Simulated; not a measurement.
# Sb4Se4I4, PBE: a self-consistent calculation at fixed positions

Program: an electronic-structure code (development build), plane waves with its own PAW datasets. The cell is a slab in vacuum. It was generated, and needn't be a real material.

## Input

Lengths are in Å, energies in eV and positions fractional. Keys for the starting density, mixing and convergence are left out.

```yaml
crystal:
  lattice:
    - [4.216675, 0.0, 0.0]
    - [0.019997, -8.824196, 0.0]
    - [0.0, 0.0, 27.22769886]
  atoms:
    - { symbol: Sb, position: [0.315435, 0.133173, 0.64966792] }
    - { symbol: Sb, position: [0.780899, 0.377097, 0.45201901] }
    - { symbol: Sb, position: [0.276866, 0.657318, 0.35343659] }
    - { symbol: Sb, position: [0.831809, 0.875159, 0.54994365] }
    - { symbol: Se, position: [0.275703, 0.847415, 0.61399709] }
    - { symbol: Se, position: [0.813502, 0.675826, 0.41988265] }
    - { symbol: Se, position: [0.290326, 0.317695, 0.38222568] }
    - { symbol: Se, position: [0.79781, 0.186512, 0.57125374] }
    - { symbol: I, position: [0.284497, 0.52379, 0.51787279] }
    - { symbol: I, position: [0.714263, 0.004536, 0.33495408] }
    - { symbol: I, position: [0.220566, 0.030202, 0.48288038] }
    - { symbol: I, position: [0.795971, 0.513877, 0.66504593] }
kpoints:
  mp_grid: { grid: [4, 2, 1], shift: [0.5, 0.0, 0.0] }
magnetization:
  spin_polarized: false
scf:
  occupations: { method: fermi_dirac }
hamiltonian:
  pseudopotentials: { kind: paw }
  xc: pbe
basis:
  ecutwfc: 420
efield:
  axis: 3
  dipole_correction: true
```

## Result

- Free energy: -77866.3440 eV per cell, -6488.8620 eV per atom (its zero depends on the PAW datasets)
- Energy extrapolated to zero smearing: -77866.2877 eV per cell
- Valence electrons: 192
- k-points at the start of the run: 4
- Spin: not polarised

Electrons near each atom are the smooth valence density's integral over a sphere (radii in Å: Sb 1.40, Se 1.40, I 1.40). The spheres may overlap, only waves up to 11 Å⁻¹ are summed, and the values aren't ionic charges.

| Atom | Electrons |
|---|---|
| Sb 1 | 12.76 |
| Sb 2 | 12.84 |
| Sb 3 | 12.78 |
| Sb 4 | 12.94 |
| Se 5 | 14.96 |
| Se 6 | 14.86 |
| Se 7 | 14.77 |
| Se 8 | 14.73 |
| I 9 | 15.06 |
| I 10 | 14.99 |
| I 11 | 15.08 |
| I 12 | 14.99 |

Long-wave Fourier components of the smooth valence density, as its integral over the cell times exp(-iG·r), in electrons:

| h k l | d, Å | Re | Im |
|---|---|---|---|
| 0 0 1 | 27.228 | -149 | -0.64 |
| 0 0 2 | 13.614 | 53.3 | 0.81 |
| 0 0 3 | 9.076 | 24.3 | 0.02 |
| 0 1 0 | 8.824 | 2.95 | -0.17 |
| 0 1 1 | 8.394 | 2.46 | 4.89 |
| 0 1 -1 | 8.394 | -6.24 | -3.40 |
| 0 1 2 | 7.405 | -3.37 | -19.5 |
| 0 1 -2 | 7.405 | 2.57 | 15.4 |
| 0 0 4 | 6.807 | -40.1 | -2.03 |
| 0 1 3 | 6.327 | -1.56 | 36.6 |
| 0 1 -3 | 6.327 | 5.61 | -30.1 |
| 0 0 5 | 5.446 | 8.09 | 4.49 |
| 0 1 4 | 5.390 | 7.01 | -38.3 |
| 0 1 -4 | 5.390 | -10.8 | 31.0 |

This state isn't known to be the ground state.
